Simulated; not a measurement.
# Br4Zr2, r2SCAN: a self-consistent calculation at fixed positions

Program: an electronic-structure code (development build), plane waves with its own PAW datasets. The cell is a known structure type with other elements put in, at an estimated volume. It was generated, and needn't be a real material.

## Input

Lengths are in Å, energies in eV and positions fractional. Keys for the starting density, mixing and convergence are left out.

```yaml
crystal:
  lattice:
    - [0.0, 0.0, 5.716972]
    - [5.780409, 0.0, 0.0]
    - [2.890204, 5.363147, -2.858486]
  atoms:
    - { symbol: Br, position: [0.11171, 0.09529, 0.22342] }
    - { symbol: Br, position: [0.88829, 0.90471, 0.77658] }
    - { symbol: Br, position: [0.38829, 0.31871, 0.77658] }
    - { symbol: Br, position: [0.61171, 0.68129, 0.22342] }
    - { symbol: Zr, position: [0.25, 0.0, 0.0] }
    - { symbol: Zr, position: [0.75, 0.0, 0.0] }
kpoints:
  mp_grid: { grid: [4, 4, 4], shift: [0.0, 0.0, 0.5] }
magnetization:
  spin_polarized: false
scf:
  occupations: { method: methfessel_paxton, width: 0.0734 }
  lower_state_search: "off"
hamiltonian:
  pseudopotentials: { kind: paw }
  xc: r2scan
basis:
  ecutwfc: 500
```

## Result

- Free energy: -19557.4084 eV per cell, -3259.5681 eV per atom (its zero depends on the PAW datasets)
- Energy extrapolated to zero smearing: -19557.4085 eV per cell
- Valence electrons: 52
- k-points at the start of the run: 17
- Spin: not polarised

Electrons near each atom are the smooth valence density's integral over a sphere (radii in Å: Br 1.40, Zr 1.40). The spheres may overlap, only waves up to 11 Å⁻¹ are summed, and the values aren't ionic charges.

| Atom | Electrons |
|---|---|
| Br 1 | 6.73 |
| Br 2 | 6.73 |
| Br 3 | 6.73 |
| Br 4 | 6.73 |
| Zr 5 | 11.47 |
| Zr 6 | 11.47 |

Long-wave Fourier components of the smooth valence density, as its integral over the cell times exp(-iG·r), in electrons:

| h k l | d, Å | Re | Im |
|---|---|---|---|
| 0 0 1 | 5.363 | 22.3 | 0.00 |
| 0 1 0 | 5.088 | 22.6 | 0.00 |
| 0 1 1 | 5.088 | 22.6 | 0.00 |
| 1 1 1 | 3.240 | -12.5 | 0.00 |
| 1 1 -1 | 3.240 | 12.5 | 0.00 |
| 1 -1 0 | 3.240 | 12.5 | 0.00 |
| 1 -1 -2 | 3.240 | -12.5 | 0.00 |
| 0 1 2 | 3.041 | 11.0 | 0.00 |
| 0 1 -1 | 3.041 | 11.0 | 0.00 |
| 0 2 1 | 2.890 | 2.64 | 0.00 |
| 2 0 -1 | 2.858 | -0.90 | 0.00 |
| 0 0 2 | 2.682 | 2.14 | 0.00 |
| 0 2 0 | 2.544 | 8.88 | 0.00 |
| 0 2 2 | 2.544 | 8.88 | 0.00 |

This state isn't known to be the ground state.
